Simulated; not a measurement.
# Pb2LaGe2, PBE: a self-consistent calculation at fixed positions

Program: an electronic-structure code (development build), plane waves with its own PAW datasets. The cell is a known structure type with other elements put in, at an estimated volume. It was generated, and needn't be a real material.

## Input

Lengths are in Å, energies in eV and positions fractional. Keys for the starting density, mixing and convergence are left out.

```yaml
crystal:
  lattice:
    - [0.0, 4.762955, 0.0]
    - [4.762955, 0.0, 0.0]
    - [2.381477, 2.381477, -5.598678]
  atoms:
    - { symbol: Pb, position: [0.75, 0.25, 0.5] }
    - { symbol: Pb, position: [0.25, 0.75, 0.5] }
    - { symbol: La, position: [0.0, 0.0, 0.0] }
    - { symbol: Ge, position: [0.375, 0.375, 0.25] }
    - { symbol: Ge, position: [0.625, 0.625, 0.75] }
kpoints:
  mp_grid: { grid: [4, 4, 3], shift: [0.0, 0.0, 0.0] }
magnetization:
  spin_polarized: false
scf:
  occupations: { method: fermi_dirac }
  lower_state_search: "off"
hamiltonian:
  pseudopotentials: { kind: paw }
  xc: pbe
basis:
  ecutwfc: 420
```

## Result

- Free energy: -38652.4081 eV per cell, -7730.4816 eV per atom (its zero depends on the PAW datasets)
- Energy extrapolated to zero smearing: -38652.3639 eV per cell
- Valence electrons: 67
- k-points at the start of the run: 17
- Spin: not polarised

Electrons near each atom are the smooth valence density's integral over a sphere (radii in Å: Pb 1.40, La 1.40, Ge 1.40). The spheres may overlap, only waves up to 11 Å⁻¹ are summed, and the values aren't ionic charges.

| Atom | Electrons |
|---|---|
| Pb 1 | 12.25 |
| Pb 2 | 12.25 |
| La 3 | 8.18 |
| Ge 4 | 12.96 |
| Ge 5 | 12.96 |

Long-wave Fourier components of the smooth valence density, as its integral over the cell times exp(-iG·r), in electrons:

| h k l | d, Å | Re | Im |
|---|---|---|---|
| 0 0 1 | 5.599 | -15.0 | 0.00 |
| 0 1 0 | 4.383 | -9.86 | 0.00 |
| 0 1 1 | 4.383 | -9.86 | 0.00 |
| 1 0 0 | 4.383 | -9.86 | 0.00 |
| 1 0 1 | 4.383 | -9.86 | 0.00 |
| 1 -1 0 | 3.368 | 8.55 | 0.00 |
| 1 1 1 | 3.368 | 8.58 | 0.00 |
| 0 1 2 | 2.938 | 17.3 | 0.00 |
| 0 1 -1 | 2.938 | 17.3 | 0.00 |
| 1 0 2 | 2.938 | 17.3 | 0.00 |
| 1 0 -1 | 2.938 | 17.3 | 0.00 |
| 1 -1 1 | 2.886 | 18.0 | 0.00 |
| 1 -1 -1 | 2.886 | 18.0 | 0.00 |
| 1 1 0 | 2.886 | 18.0 | 0.00 |

This state isn't known to be the ground state.
